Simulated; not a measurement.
# SnF2N2H4, r2SCAN0: a self-consistent calculation at fixed positions

Program: an electronic-structure code (development build), plane waves with its own PAW datasets. The cell matches entry 1519014 of the Crystallography Open Database, at 1.043 times its volume per atom.

## Input

Lengths are in Å, energies in eV and positions fractional. Keys for the starting density, mixing and convergence are left out.

```yaml
crystal:
  lattice:
    - [0.0, 3.305772, 0.0]
    - [5.440423, -1.652886, 0.0]
    - [1.38913, 0.0, -4.937706]
  atoms:
    - { symbol: Sn, position: [0.0, 0.0, 0.0] }
    - { symbol: F, position: [0.8812, 0.7624, 0.7537] }
    - { symbol: F, position: [0.1188, 0.2376, 0.2463] }
    - { symbol: "N", position: [0.6067, 0.2134, 0.7706] }
    - { symbol: "N", position: [0.3933, 0.7866, 0.2294] }
    - { symbol: H, position: [0.61, 0.22, 0.566] }
    - { symbol: H, position: [0.39, 0.78, 0.434] }
    - { symbol: H, position: [0.701, 0.402, 0.7762] }
    - { symbol: H, position: [0.299, 0.598, 0.2238] }
kpoints:
  mp_grid: { grid: [4, 2, 3], shift: [0, 0, 0] }
magnetization:
  spin_polarized: false
scf:
  occupations: { method: gaussian, width: 0.086 }
hamiltonian:
  pseudopotentials: { kind: paw }
  xc: r2scan0
basis:
  ecutwfc: 500
```

## Result

The hybrid ran on the mesh above. Its free energy and density were then corrected to a 6×4×4 mesh, by adding the change that an r2SCAN run showed between the two meshes.

- Free energy: -8493.7608 eV per cell, -943.7512 eV per atom (its zero depends on the PAW datasets)
- Valence electrons: 42
- k-points at the start of the run: 14
- Spin: not polarised

Electrons near each atom are the smooth valence density's integral over a sphere (radii in Å: Sn 1.40, F 0.96, N 1.02, H 0.66). The spheres may overlap, only waves up to 11 Å⁻¹ are summed, and the values aren't ionic charges.

| Atom | Electrons |
|---|---|
| Sn 1 | 12.46 |
| F 2 | 6.76 |
| F 3 | 6.76 |
| N 4 | 5.34 |
| N 5 | 5.34 |
| H 6 | 0.90 |
| H 7 | 0.90 |
| H 8 | 0.92 |
| H 9 | 0.92 |

Long-wave Fourier components of the smooth valence density, as its integral over the cell times exp(-iG·r), in electrons:

| h k l | d, Å | Re | Im |
|---|---|---|---|
| 0 1 0 | 5.237 | 13.2 | 0.00 |
| 0 0 1 | 4.938 | 11.2 | 0.00 |
| 0 1 1 | 4.206 | 6.87 | 0.00 |
| 0 1 -1 | 3.188 | 11.4 | 0.00 |
| 1 0 0 | 3.152 | 9.80 | 0.00 |
| 1 -1 0 | 3.152 | 9.80 | 0.00 |
| 1 0 1 | 2.761 | -4.75 | 0.00 |
| 1 -1 -1 | 2.761 | -4.75 | 0.00 |
| 0 2 1 | 2.627 | 7.60 | 0.00 |
| 0 2 0 | 2.619 | -9.10 | 0.00 |
| 1 0 -1 | 2.564 | 18.8 | 0.00 |
| 1 -1 1 | 2.564 | 18.8 | 0.00 |
| 0 1 2 | 2.511 | 6.19 | 0.00 |
| 0 0 2 | 2.469 | -8.89 | 0.00 |

This state isn't known to be the ground state.
